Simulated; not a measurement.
# Hg5Cl8S2, r2SCAN: a self-consistent calculation at fixed positions

Program: an electronic-structure code (development build), plane waves with its own PAW datasets. The cell is a known structure type with other elements put in, then strained and with its atoms displaced. It was generated, and needn't be a real material.

## Input

Lengths are in Å, energies in eV and positions fractional. Keys for the starting density, mixing and convergence are left out.

```yaml
crystal:
  lattice:
    - [-0.076759, 7.385518, -0.085564]
    - [6.639377, -3.76001, 0.037182]
    - [4.244278, 0.052758, -8.31694]
  atoms:
    - { symbol: Hg, position: [0.125958, 0.225132, 0.595054] }
    - { symbol: Hg, position: [0.834199, 0.714233, 0.446149] }
    - { symbol: Hg, position: [0.497357, 0.472, 0.026361] }
    - { symbol: Hg, position: [0.046292, 0.517663, 0.011739] }
    - { symbol: Hg, position: [0.481852, 0.989401, 0.994727] }
    - { symbol: Cl, position: [0.766051, 0.993769, 0.496908] }
    - { symbol: Cl, position: [0.247502, 0.960864, 0.506825] }
    - { symbol: Cl, position: [0.423324, 0.354397, 0.721713] }
    - { symbol: Cl, position: [0.102129, 0.620936, 0.278543] }
    - { symbol: Cl, position: [0.537588, 0.59816, 0.296979] }
    - { symbol: Cl, position: [0.919271, 0.388471, 0.722386] }
    - { symbol: Cl, position: [0.962486, 0.886651, 0.848488] }
    - { symbol: Cl, position: [0.065463, 0.089226, 0.133452] }
    - { symbol: S, position: [0.640111, 0.29264, 0.102961] }
    - { symbol: S, position: [0.38131, 0.753653, 0.853813] }
kpoints:
  mp_grid: { grid: [3, 3, 2], shift: [0.0, 0.0, 0.5] }
magnetization:
  spin_polarized: false
scf:
  occupations: { method: fermi_dirac }
  lower_state_search: "off"
hamiltonian:
  pseudopotentials: { kind: paw }
  xc: r2scan
basis:
  ecutwfc: 500
```

## Result

- Free energy: -79623.1974 eV per cell, -5308.2132 eV per atom (its zero depends on the PAW datasets)
- Energy extrapolated to zero smearing: -79622.9847 eV per cell
- Valence electrons: 168
- k-points at the start of the run: 9
- Spin: not polarised

Electrons near each atom are the smooth valence density's integral over a sphere (radii in Å: Hg 1.40, Cl 1.28, S 1.32). The spheres may overlap, only waves up to 11 Å⁻¹ are summed, and the values aren't ionic charges.

| Atom | Electrons |
|---|---|
| Hg 1 | 18.40 |
| Hg 2 | 18.28 |
| Hg 3 | 18.77 |
| Hg 4 | 18.63 |
| Hg 5 | 18.42 |
| Cl 6 | 6.10 |
| Cl 7 | 6.04 |
| Cl 8 | 6.17 |
| Cl 9 | 6.10 |
| Cl 10 | 6.13 |
| Cl 11 | 6.09 |
| Cl 12 | 6.19 |
| Cl 13 | 6.11 |
| S 14 | 5.63 |
| S 15 | 5.34 |

Long-wave Fourier components of the smooth valence density, as its integral over the cell times exp(-iG·r), in electrons:

| h k l | d, Å | Re | Im |
|---|---|---|---|
| 0 0 1 | 8.312 | 19.9 | 2.26 |
| 0 1 1 | 6.352 | -0.13 | 4.97 |
| 1 -1 0 | 6.334 | 13.2 | -4.38 |
| 1 0 0 | 6.172 | 7.24 | -7.27 |
| 0 1 0 | 5.875 | -15.3 | 1.37 |
| 1 0 1 | 5.712 | -21.7 | -5.16 |
| 1 -1 -1 | 5.696 | -28.9 | -0.51 |
| 1 -1 1 | 4.566 | -43.2 | 0.65 |
| 0 1 2 | 4.492 | -38.4 | 9.05 |
| 1 0 -1 | 4.436 | -40.6 | -14.7 |
| 0 0 2 | 4.156 | 52.0 | -10.1 |
| 0 1 -1 | 4.013 | -31.5 | -11.3 |
| 1 0 2 | 3.953 | -22.6 | -1.94 |
| 1 -1 -2 | 3.902 | -13.2 | 2.45 |

This state isn't known to be the ground state.
